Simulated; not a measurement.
# H2Si2Ga2Ca2, a composed functional: a self-consistent calculation at fixed positions

Program: an electronic-structure code (development build), plane waves with its own PAW datasets. The cell is disordered. It was generated, and needn't be a real material.

## Input

Lengths are in Å, energies in eV and positions fractional. Keys for the starting density, mixing and convergence are left out.

```yaml
crystal:
  lattice:
    - [4.890031, -0.552619, -1.015069]
    - [0.039171, 4.424294, -1.256971]
    - [-0.131101, -0.245219, 7.092039]
  atoms:
    - { symbol: H, position: [0.764966, 0.490147, 0.815148] }
    - { symbol: H, position: [0.933556, 0.26746, 0.872249] }
    - { symbol: Si, position: [0.749961, 0.091762, 0.576589] }
    - { symbol: Si, position: [0.250436, 0.990262, 0.27385] }
    - { symbol: Ga, position: [0.172313, 0.840303, 0.787402] }
    - { symbol: Ga, position: [0.783797, 0.950411, 0.986397] }
    - { symbol: Ca, position: [0.411451, 0.451309, 0.018076] }
    - { symbol: Ca, position: [0.95295, 0.506283, 0.370059] }
kpoints:
  mp_grid: { grid: [4, 4, 3], shift: [0.5, 0.0, 0.0] }
magnetization:
  spin_polarized: false
scf:
  occupations: { method: fermi_dirac }
  lower_state_search: "off"
hamiltonian:
  pseudopotentials: { kind: paw }
  xc: { exchange: r2scan, correlation: pbesol }
basis:
  ecutwfc: 500
```

## Result

- Free energy: -12552.6482 eV per cell, -1569.0810 eV per atom (its zero depends on the PAW datasets)
- Energy extrapolated to zero smearing: -12552.5886 eV per cell
- Valence electrons: 56
- k-points at the start of the run: 24
- Spin: not polarised

Electrons near each atom are the smooth valence density's integral over a sphere (radii in Å: H 0.66, Si 1.40, Ga 1.40, Ca 1.40). The spheres may overlap, only waves up to 11 Å⁻¹ are summed, and the values aren't ionic charges.

| Atom | Electrons |
|---|---|
| H 1 | 0.57 |
| H 2 | 0.61 |
| Si 3 | 2.96 |
| Si 4 | 3.12 |
| Ga 5 | 11.93 |
| Ga 6 | 11.99 |
| Ca 7 | 8.51 |
| Ca 8 | 8.51 |

Long-wave Fourier components of the smooth valence density, as its integral over the cell times exp(-iG·r), in electrons:

| h k l | d, Å | Re | Im |
|---|---|---|---|
| 0 0 1 | 6.557 | 15.0 | 5.20 |
| 1 0 0 | 4.873 | 9.25 | 0.29 |
| 1 0 -1 | 4.459 | -12.0 | 0.64 |
| 0 1 0 | 4.348 | 5.09 | 8.52 |
| 0 1 -1 | 4.325 | 15.1 | -6.70 |
| 1 0 1 | 3.526 | -0.65 | 3.68 |
| 1 -1 0 | 3.451 | -1.21 | -0.79 |
| 1 1 -1 | 3.305 | 9.90 | 0.07 |
| 0 0 2 | 3.279 | 5.37 | 11.0 |
| 0 1 1 | 3.181 | 0.06 | 11.8 |
| 1 -1 1 | 3.168 | 17.7 | 7.18 |
| 0 1 -2 | 3.154 | 3.59 | -4.47 |
| 1 0 -2 | 3.086 | -7.37 | 5.02 |
| 1 1 0 | 3.071 | 7.33 | 9.77 |

This state isn't known to be the ground state.
